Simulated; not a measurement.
# Rh4Tb2, PBE +U: a self-consistent calculation at fixed positions

Program: an electronic-structure code (development build), plane waves with its own PAW datasets. The cell matches entry 1537881 of the Crystallography Open Database, at 1.012 times its volume per atom.

## Input

Lengths are in Å, energies in eV and positions fractional. Keys for the starting density, mixing and convergence are left out.

```yaml
crystal:
  lattice:
    - [0.0, 3.76065469, 3.76065469]
    - [3.76065469, 0.0, 3.76065469]
    - [3.76065469, 3.76065469, 0.0]
  atoms:
    - { symbol: Rh, position: [0.625, 0.625, 0.625], spin: 1.0 }
    - { symbol: Rh, position: [0.125, 0.625, 0.625], spin: 1.0 }
    - { symbol: Rh, position: [0.625, 0.625, 0.125], spin: 1.0 }
    - { symbol: Rh, position: [0.625, 0.125, 0.625], spin: 1.0 }
    - { symbol: Tb, position: [0.0, 0.0, 0.0], spin: 6.0 }
    - { symbol: Tb, position: [0.25, 0.25, 0.25], spin: 6.0 }
kpoints:
  mp_grid: { grid: [4, 4, 4], shift: [0.0, 0.0, 0.0] }
magnetization:
  spin_polarized: true
scf:
  occupations: { method: fermi_dirac }
hamiltonian:
  pseudopotentials: { kind: paw }
  xc: pbe
  hubbard:
    projectors: all-electron-ortho-atomic
    sites: [{ species: Tb, l: f, u: 3.6, j: 0.65 }]
basis:
  ecutwfc: 420
```

## Result

- Free energy: -45502.7044 eV per cell, -7583.7841 eV per atom (its zero depends on the PAW datasets)
- Energy extrapolated to zero smearing: -45502.6278 eV per cell
- Valence electrons: 106
- k-points at the start of the run: 8
- Spin: collinear
- Total spin moment of the cell: about 11.9 μB

Electrons near each atom are the smooth valence density's integral over a sphere (radii in Å: Rh 1.40, Tb 1.40). The spheres may overlap, only waves up to 11 Å⁻¹ are summed, and the values aren't ionic charges. The spin moments are the program's own, from other spheres that don't overlap.

| Atom | Electrons | Spin moment, μB |
|---|---|---|
| Rh 1 | 16.40 | -0.07 |
| Rh 2 | 16.40 | -0.07 |
| Rh 3 | 16.40 | -0.07 |
| Rh 4 | 16.40 | -0.07 |
| Tb 5 | 16.82 | 6.03 |
| Tb 6 | 16.82 | 6.03 |

Long-wave Fourier components of the smooth valence density, as its integral over the cell times exp(-iG·r), in electrons:

| h k l | d, Å | Re | Im |
|---|---|---|---|
| 1 1 1 | 4.342 | -4.64 | -4.64 |
| 0 0 1 | 4.342 | -4.64 | 4.64 |
| 0 1 0 | 4.342 | -4.64 | 4.64 |
| 1 0 0 | 4.342 | -4.64 | 4.64 |
| 1 1 2 | 2.659 | 20.6 | 0.00 |
| 1 -1 0 | 2.659 | 20.6 | 0.00 |
| 0 1 -1 | 2.659 | 20.6 | 0.00 |
| 1 0 -1 | 2.659 | 20.6 | 0.00 |
| 1 2 1 | 2.659 | 20.6 | 0.00 |
| 2 1 1 | 2.659 | 20.6 | 0.00 |
| 1 2 2 | 2.268 | 20.1 | -20.1 |
| 1 -1 1 | 2.268 | 20.1 | -20.1 |
| 1 -1 -1 | 2.268 | 20.1 | 20.1 |
| 2 1 2 | 2.268 | 20.1 | -20.1 |

This state isn't known to be the ground state. An open f shell has many self-consistent states, and a run often ends in a higher one.
